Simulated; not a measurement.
# Si8Nd4, PBE +U: a self-consistent calculation at fixed positions

Program: an electronic-structure code (development build), plane waves with its own PAW datasets. The cell matches entry 1538992 of the Crystallography Open Database, at 0.973 times its volume per atom.

## Input

Lengths are in Å, energies in eV and positions fractional. Keys for the starting density, mixing and convergence are left out.

```yaml
crystal:
  lattice:
    - [-4.07396851, 4.07396851, 13.43785284]
    - [2.03698426, -2.03698426, 6.71892642]
    - [2.03698426, 2.03698426, -6.71892642]
  atoms:
    - { symbol: Si, position: [0.208, 0.416, 0.0] }
    - { symbol: Si, position: [0.708, 0.416, 0.0] }
    - { symbol: Si, position: [0.083, 0.666, 0.5] }
    - { symbol: Si, position: [0.583, 0.666, 0.5] }
    - { symbol: Si, position: [0.167, 0.834, 0.5] }
    - { symbol: Si, position: [0.667, 0.834, 0.5] }
    - { symbol: Si, position: [0.292, 0.584, 0.0] }
    - { symbol: Si, position: [0.792, 0.584, 0.0] }
    - { symbol: Nd, position: [0.0, 0.0, 0.0], spin: 3.0 }
    - { symbol: Nd, position: [0.5, 0.0, 0.0], spin: -3.0 }
    - { symbol: Nd, position: [0.375, 0.25, 0.5], spin: 3.0 }
    - { symbol: Nd, position: [0.875, 0.25, 0.5], spin: -3.0 }
kpoints:
  mp_grid: { grid: [3, 5, 6], shift: [0.5, 0.0, 0.5] }
magnetization:
  spin_polarized: true
scf:
  occupations: { method: fermi_dirac }
hamiltonian:
  pseudopotentials: { kind: paw }
  xc: pbe
  hubbard:
    projectors: all-electron-ortho-atomic
    sites: [{ species: Nd, l: f, u_eff: 5.31 }]
basis:
  ecutwfc: 420
```

## Result

- Free energy: -34414.2544 eV per cell, -2867.8545 eV per atom (its zero depends on the PAW datasets)
- Energy extrapolated to zero smearing: -34414.1663 eV per cell
- Valence electrons: 88
- k-points at the start of the run: 45
- Spin: collinear
- Total spin moment of the cell: about 0.0 μB

Electrons near each atom are the smooth valence density's integral over a sphere (radii in Å: Si 1.40, Nd 1.40). The spheres may overlap, only waves up to 11 Å⁻¹ are summed, and the values aren't ionic charges. The spin moments are the program's own, from other spheres that don't overlap.

| Atom | Electrons | Spin moment, μB |
|---|---|---|
| Si 1 | 3.79 | 0.00 |
| Si 2 | 3.79 | 0.00 |
| Si 3 | 3.78 | -0.01 |
| Si 4 | 3.78 | 0.01 |
| Si 5 | 3.79 | 0.00 |
| Si 6 | 3.79 | 0.00 |
| Si 7 | 3.78 | -0.01 |
| Si 8 | 3.78 | 0.01 |
| Nd 9 | 11.62 | 3.03 |
| Nd 10 | 11.62 | -3.03 |
| Nd 11 | 11.62 | 3.03 |
| Nd 12 | 11.62 | -3.03 |

Long-wave Fourier components of the smooth valence density, as its integral over the cell times exp(-iG·r), in electrons:

| h k l | d, Å | Re | Im |
|---|---|---|---|
| 0 1 0 | 3.899 | 10.6 | -10.6 |
| 2 0 -1 | 3.899 | 10.6 | -10.6 |
| 0 1 -1 | 3.899 | 10.6 | 10.6 |
| 2 0 0 | 3.899 | 10.6 | 10.6 |
| 4 2 -2 | 3.360 | 23.7 | 0.00 |
| 2 2 -1 | 3.014 | 13.1 | 13.1 |
| 4 1 -2 | 3.014 | 13.1 | 13.1 |
| 2 2 -2 | 3.014 | 13.1 | -13.1 |
| 4 1 -1 | 3.014 | 13.1 | -13.1 |
| 0 2 -1 | 2.648 | 24.4 | 0.00 |
| 2 1 -2 | 2.648 | 24.4 | 0.00 |
| 2 1 0 | 2.648 | 24.5 | 0.00 |
| 4 0 -1 | 2.648 | 24.5 | 0.00 |
| 4 3 -2 | 2.243 | 8.99 | -8.99 |

This state isn't known to be the ground state. An open f shell has many self-consistent states, and a run often ends in a higher one.
